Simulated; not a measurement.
# AgO6Sr2Er, a composed functional: a self-consistent calculation at fixed positions

Program: an electronic-structure code (development build), plane waves with its own PAW datasets. The cell is a known structure type with other elements put in, then strained and with its atoms displaced. It was generated, and needn't be a real material.

## Input

Lengths are in Å, energies in eV and positions fractional. Keys for the starting density, mixing and convergence are left out.

```yaml
crystal:
  lattice:
    - [-0.09573, 4.235967, 4.055062]
    - [4.277889, -0.120385, 4.079717]
    - [4.255987, 4.23872, -0.098483]
  atoms:
    - { symbol: Ag, position: [0.015323, 0.968523, 0.994513] }
    - { symbol: O, position: [0.776502, 0.254829, 0.251604] }
    - { symbol: O, position: [0.205443, 0.686364, 0.315387] }
    - { symbol: O, position: [0.295163, 0.774739, 0.691772] }
    - { symbol: O, position: [0.74617, 0.288508, 0.737761] }
    - { symbol: O, position: [0.297962, 0.149452, 0.733673] }
    - { symbol: O, position: [0.717162, 0.806293, 0.229476] }
    - { symbol: Sr, position: [0.271219, 0.206868, 0.27715] }
    - { symbol: Sr, position: [0.781238, 0.661461, 0.736433] }
    - { symbol: Er, position: [0.513758, 0.497428, 0.475769] }
kpoints:
  mp_grid: { grid: [4, 4, 4], shift: [0.0, 0.0, 0.5] }
magnetization:
  spin_polarized: false
scf:
  occupations: { method: fermi_dirac }
  lower_state_search: "off"
hamiltonian:
  pseudopotentials: { kind: paw }
  xc: { exchange: pbe, correlation: lda }
basis:
  ecutwfc: 420
```

## Result

- Free energy: -30438.1959 eV per cell, -3043.8196 eV per atom (its zero depends on the PAW datasets)
- Energy extrapolated to zero smearing: -30437.9226 eV per cell
- Valence electrons: 97
- k-points at the start of the run: 32
- Spin: not polarised

Electrons near each atom are the smooth valence density's integral over a sphere (radii in Å: Ag 1.40, O 0.95, Sr 1.40, Er 1.40). The spheres may overlap, only waves up to 11 Å⁻¹ are summed, and the values aren't ionic charges.

| Atom | Electrons |
|---|---|
| Ag 1 | 18.35 |
| O 2 | 5.61 |
| O 3 | 5.63 |
| O 4 | 5.59 |
| O 5 | 5.63 |
| O 6 | 5.60 |
| O 7 | 5.68 |
| Sr 8 | 7.98 |
| Sr 9 | 8.07 |
| Er 10 | 20.55 |

Long-wave Fourier components of the smooth valence density, as its integral over the cell times exp(-iG·r), in electrons:

| h k l | d, Å | Re | Im |
|---|---|---|---|
| 0 1 0 | 4.958 | -2.11 | 2.39 |
| 0 0 1 | 4.929 | -8.54 | -2.05 |
| 1 0 0 | 4.918 | -3.95 | 0.55 |
| 1 1 1 | 4.775 | 4.73 | 2.06 |
| 0 1 1 | 4.313 | 29.5 | 2.40 |
| 1 0 1 | 4.295 | 30.0 | 3.23 |
| 1 1 0 | 4.115 | 28.8 | -4.80 |
| 1 -1 0 | 3.086 | 23.1 | -11.1 |
| 0 1 -1 | 3.016 | 28.2 | -0.21 |
| 1 0 -1 | 3.005 | 26.9 | 1.42 |
| 1 1 2 | 3.002 | 25.5 | 10.3 |
| 1 2 1 | 2.951 | 25.3 | 11.3 |
| 2 1 1 | 2.928 | 26.6 | -5.67 |
| 1 -1 1 | 2.618 | 8.63 | -4.42 |

This state isn't known to be the ground state.
